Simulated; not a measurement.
# Rh4Ge4Yb4, PBE: a self-consistent calculation at fixed positions

Program: an electronic-structure code (development build), plane waves with its own PAW datasets. The cell is disordered. It was generated, and needn't be a real material.

## Input

Lengths are in Å, energies in eV and positions fractional. Keys for the starting density, mixing and convergence are left out.

```yaml
crystal:
  lattice:
    - [5.862344, -1.119267, 0.378466]
    - [0.106895, 7.437142, 0.129112]
    - [-0.84531, 0.375262, 5.721358]
  atoms:
    - { symbol: Rh, position: [0.99041, 0.357426, 0.545877] }
    - { symbol: Rh, position: [0.676589, 0.598695, 0.3354] }
    - { symbol: Rh, position: [0.552017, 0.315609, 0.631525] }
    - { symbol: Rh, position: [0.482746, 0.884649, 0.177904] }
    - { symbol: Ge, position: [0.477849, 0.52351, 0.937946] }
    - { symbol: Ge, position: [0.302193, 0.338605, 0.257642] }
    - { symbol: Ge, position: [0.760418, 0.872894, 0.786237] }
    - { symbol: Ge, position: [0.910866, 0.915311, 0.230019] }
    - { symbol: Yb, position: [0.183701, 0.102674, 0.889877] }
    - { symbol: Yb, position: [0.209112, 0.775446, 0.570242] }
    - { symbol: Yb, position: [0.074948, 0.62228, 0.069597] }
    - { symbol: Yb, position: [0.749259, 0.242963, 0.103067] }
kpoints:
  mp_grid: { grid: [3, 3, 3], shift: [0.0, 0.5, 0.5] }
magnetization:
  spin_polarized: false
scf:
  occupations: { method: fermi_dirac }
  lower_state_search: "off"
hamiltonian:
  pseudopotentials: { kind: paw }
  xc: pbe
basis:
  ecutwfc: 420
```

## Result

- Free energy: -97973.0300 eV per cell, -8164.4192 eV per atom (its zero depends on the PAW datasets)
- Energy extrapolated to zero smearing: -97972.7391 eV per cell
- Valence electrons: 220
- k-points at the start of the run: 14
- Spin: not polarised

Electrons near each atom are the smooth valence density's integral over a sphere (radii in Å: Rh 1.40, Ge 1.40, Yb 1.40). The spheres may overlap, only waves up to 11 Å⁻¹ are summed, and the values aren't ionic charges.

| Atom | Electrons |
|---|---|
| Rh 1 | 16.09 |
| Rh 2 | 16.24 |
| Rh 3 | 16.19 |
| Rh 4 | 16.22 |
| Ge 5 | 13.07 |
| Ge 6 | 13.13 |
| Ge 7 | 12.71 |
| Ge 8 | 13.16 |
| Yb 9 | 22.18 |
| Yb 10 | 22.07 |
| Yb 11 | 22.21 |
| Yb 12 | 22.15 |

Long-wave Fourier components of the smooth valence density, as its integral over the cell times exp(-iG·r), in electrons:

| h k l | d, Å | Re | Im |
|---|---|---|---|
| 0 1 0 | 7.313 | -10.2 | 1.46 |
| 1 0 0 | 5.872 | 7.15 | -5.38 |
| 0 0 1 | 5.758 | 23.0 | -18.2 |
| 1 -1 0 | 5.001 | -3.97 | -11.2 |
| 0 1 1 | 4.675 | 20.3 | 3.84 |
| 0 1 -1 | 4.388 | 4.27 | -17.0 |
| 1 0 -1 | 4.287 | -16.4 | 0.74 |
| 1 1 0 | 4.248 | 19.9 | 5.41 |
| 1 -1 -1 | 4.007 | -3.40 | -5.01 |
| 1 0 1 | 3.956 | 18.3 | 4.35 |
| 0 2 0 | 3.656 | -24.8 | 16.7 |
| 1 -1 1 | 3.581 | 15.9 | 15.6 |
| 1 1 -1 | 3.452 | -8.20 | 0.43 |
| 1 1 1 | 3.386 | 3.37 | 17.3 |

This state isn't known to be the ground state.
